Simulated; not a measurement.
# Se4GeCdCu2, PBE: a self-consistent calculation at fixed positions

Program: an electronic-structure code (development build), plane waves with its own PAW datasets. The cell is a known structure type with other elements put in, at an estimated volume. It was generated, and needn't be a real material.

## Input

Lengths are in Å, energies in eV and positions fractional. Keys for the starting density, mixing and convergence are left out.

```yaml
crystal:
  lattice:
    - [0.0, 5.76819187, 0.0]
    - [5.76819187, 0.0, 0.0]
    - [2.88409644, 2.88409644, -5.63792107]
  atoms:
    - { symbol: Se, position: [0.39975, 0.39975, 0.7247] }
    - { symbol: Se, position: [0.60025, 0.12445, 0.2753] }
    - { symbol: Se, position: [0.87555, 0.87555, 0.7247] }
    - { symbol: Se, position: [0.12445, 0.60025, 0.2753] }
    - { symbol: Ge, position: [0.5, 0.5, 0.0] }
    - { symbol: Cd, position: [0.0, 0.0, 0.0] }
    - { symbol: Cu, position: [0.75, 0.25, 0.5] }
    - { symbol: Cu, position: [0.25, 0.75, 0.5] }
kpoints:
  mp_grid: { grid: [4, 4, 3], shift: [0.5, 0.5, 0.0] }
magnetization:
  spin_polarized: true
  magnetic_field: -306.61
scf:
  occupations: { method: fermi_dirac }
hamiltonian:
  pseudopotentials: { kind: paw }
  xc: pbe
basis:
  ecutwfc: 420
```

## Result

- Free energy: -47678.7852 eV per cell, -5959.8481 eV per atom (its zero depends on the PAW datasets)
- Energy extrapolated to zero smearing: -47678.7739 eV per cell
- Valence electrons: 136
- k-points at the start of the run: 16
- Spin: collinear, with every site's spin moment under 0.01 μB

Electrons near each atom are the smooth valence density's integral over a sphere (radii in Å: Se 1.40, Ge 1.40, Cd 1.40, Cu 1.40). The spheres may overlap, only waves up to 11 Å⁻¹ are summed, and the values aren't ionic charges.

| Atom | Electrons |
|---|---|
| Se 1 | 15.10 |
| Se 2 | 15.10 |
| Se 3 | 15.10 |
| Se 4 | 15.10 |
| Ge 5 | 12.85 |
| Cd 6 | 18.74 |
| Cu 7 | 18.63 |
| Cu 8 | 18.63 |

Long-wave Fourier components of the smooth valence density, as its integral over the cell times exp(-iG·r), in electrons:

| h k l | d, Å | Re | Im |
|---|---|---|---|
| 0 0 1 | 5.638 | -14.1 | 0.00 |
| 0 1 1 | 5.135 | 2.47 | 0.00 |
| 1 0 0 | 5.135 | 2.47 | 0.00 |
| 1 0 1 | 5.135 | 2.47 | 0.00 |
| 0 1 0 | 5.135 | 2.47 | 0.00 |
| 1 1 1 | 4.079 | -5.48 | 0.00 |
| 1 -1 0 | 4.079 | -5.48 | 0.00 |
| 1 1 2 | 3.305 | 54.6 | -45.3 |
| 1 1 0 | 3.305 | 54.6 | 45.3 |
| 1 -1 1 | 3.305 | 54.6 | 45.3 |
| 1 -1 -1 | 3.305 | 54.6 | -45.3 |
| 0 1 2 | 3.149 | 7.01 | 0.00 |
| 1 0 2 | 3.149 | 7.01 | 0.00 |
| 0 1 -1 | 3.149 | 7.01 | 0.00 |

This state isn't known to be the ground state.
